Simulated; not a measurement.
# Ni2NbGa, r2SCAN: a self-consistent calculation at fixed positions

Program: an electronic-structure code (development build), plane waves with its own PAW datasets. The cell is a known structure type with other elements put in, at an estimated volume. It was generated, and needn't be a real material.

## Input

Lengths are in Å, energies in eV and positions fractional. Keys for the starting density, mixing and convergence are left out.

```yaml
crystal:
  lattice:
    - [0.0, 2.947708, 2.947708]
    - [2.947708, 0.0, 2.947708]
    - [2.947708, 2.947708, 0.0]
  atoms:
    - { symbol: Ni, position: [0.25, 0.25, 0.25] }
    - { symbol: Ni, position: [0.75, 0.75, 0.75] }
    - { symbol: Nb, position: [0.5, 0.5, 0.5] }
    - { symbol: Ga, position: [0.0, 0.0, 0.0] }
kpoints:
  mp_grid: { grid: [5, 5, 5], shift: [0.0, 0.0, 0.0] }
magnetization:
  spin_polarized: false
scf:
  occupations: { method: tetrahedron }
  lower_state_search: "off"
hamiltonian:
  pseudopotentials: { kind: paw }
  xc: r2scan
basis:
  ecutwfc: 500
```

## Result

- Free energy: -20045.9286 eV per cell, -5011.4822 eV per atom (its zero depends on the PAW datasets)
- Valence electrons: 62
- k-points at the start of the run: 10
- Spin: not polarised

Electrons near each atom are the smooth valence density's integral over a sphere (radii in Å: Ni 1.38, Nb 1.40, Ga 1.40). The spheres may overlap, only waves up to 11 Å⁻¹ are summed, and the values aren't ionic charges.

| Atom | Electrons |
|---|---|
| Ni 1 | 18.17 |
| Ni 2 | 18.17 |
| Nb 3 | 11.69 |
| Ga 4 | 12.58 |

Long-wave Fourier components of the smooth valence density, as the integral over the cell of the density times exp(-iG·r), in electrons:

| h k l | d, Å | Re | Im |
|---|---|---|---|
| 0 1 0 | 3.404 | 2.03 | 0.00 |
| 1 0 0 | 3.404 | 2.03 | 0.00 |
| 1 1 1 | 3.404 | 2.03 | 0.00 |
| 0 0 1 | 3.404 | 2.03 | 0.00 |
| 0 1 1 | 2.948 | -11.5 | 0.00 |
| 1 0 1 | 2.948 | -11.5 | 0.00 |
| 1 1 0 | 2.948 | -11.5 | 0.00 |
| 0 1 -1 | 2.084 | 32.8 | 0.00 |
| 1 0 -1 | 2.084 | 32.8 | 0.00 |
| 1 1 2 | 2.084 | 32.8 | 0.00 |
| 1 2 1 | 2.084 | 32.8 | 0.00 |
| 1 -1 0 | 2.084 | 32.8 | 0.00 |
| 2 1 1 | 2.084 | 32.8 | 0.00 |
| 2 2 1 | 1.778 | 3.43 | 0.00 |

This state isn't known to be the ground state. Spin polarisation was switched off, and a magnetic state may lie much lower.
